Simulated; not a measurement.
# TiHgF3, r2SCAN +U: a self-consistent calculation at fixed positions

Program: an electronic-structure code (development build), plane waves with its own PAW datasets. The cell is a known structure type with other elements put in, then strained and with its atoms displaced. It was generated, and needn't be a real material.

## Input

Lengths are in Å, energies in eV and positions fractional. Keys for the starting density, mixing and convergence are left out.

```yaml
crystal:
  lattice:
    - [4.004628, -0.000125, 0.000629]
    - [-0.000125, 4.002364, 0.001026]
    - [0.000629, 0.001026, 4.006272]
  atoms:
    - { symbol: Ti, position: [0.964395, 0.985092, 0.997383] }
    - { symbol: Hg, position: [0.492409, 0.47287, 0.522836] }
    - { symbol: F, position: [0.944943, 0.432595, 0.468946] }
    - { symbol: F, position: [0.527703, 0.0212, 0.421552] }
    - { symbol: F, position: [0.571524, 0.462428, 0.980082] }
kpoints:
  mp_grid: { grid: [5, 5, 5], shift: [0.5, 0.5, 0.5] }
magnetization:
  spin_polarized: true
scf:
  occupations: { method: fermi_dirac }
hamiltonian:
  pseudopotentials: { kind: paw }
  xc: r2scan
  hubbard:
    projectors: all-electron-ortho-atomic
    sites: [{ species: Ti, l: d, u_eff: 3.65 }]
basis:
  ecutwfc: 500
```

## Result

- Free energy: -18753.5120 eV per cell, -3750.7024 eV per atom (its zero depends on the PAW datasets)
- Energy extrapolated to zero smearing: -18753.4901 eV per cell
- Valence electrons: 53
- k-points at the start of the run: 63
- Spin: collinear
- Total spin moment of the cell: about 2.9 μB

Electrons near each atom are the smooth valence density's integral over a sphere (radii in Å: Ti 1.40, Hg 1.40, F 0.96). The spheres may overlap, only waves up to 11 Å⁻¹ are summed, and the values aren't ionic charges. The spin moments are the program's own, from other spheres that don't overlap.

| Atom | Electrons | Spin moment, μB |
|---|---|---|
| Ti 1 | 10.56 | 2.00 |
| Hg 2 | 19.80 | 0.00 |
| F 3 | 6.91 | 0.03 |
| F 4 | 6.89 | 0.03 |
| F 5 | 6.89 | 0.03 |

Eigenvalues of the Hubbard occupation matrices (spin up; spin down):

- Ti 1 3d: 0.03 0.03 0.67 0.99 0.99; 0.01 0.01 0.02 0.02 0.02

Long-wave Fourier components of the smooth valence density, as its integral over the cell times exp(-iG·r), in electrons:

| h k l | d, Å | Re | Im |
|---|---|---|---|
| 0 0 1 | 4.006 | -11.5 | -1.04 |
| 1 0 0 | 4.005 | -12.3 | 6.99 |
| 0 1 0 | 4.002 | -11.6 | -6.45 |
| 1 0 1 | 2.833 | 14.3 | 1.26 |
| 0 1 1 | 2.832 | 13.4 | 0.36 |
| 1 0 -1 | 2.832 | 13.1 | 2.59 |
| 1 -1 0 | 2.831 | 12.4 | -3.14 |
| 1 1 0 | 2.831 | 14.7 | 1.61 |
| 0 1 -1 | 2.831 | 14.1 | 7.94 |
| 1 1 1 | 2.312 | 7.69 | 5.46 |
| 1 -1 -1 | 2.312 | 7.88 | -6.51 |
| 1 -1 1 | 2.312 | 9.14 | 3.40 |
| 1 1 -1 | 2.311 | 8.10 | -4.02 |
| 0 0 2 | 2.003 | 22.6 | 3.75 |

This state isn't known to be the ground state.
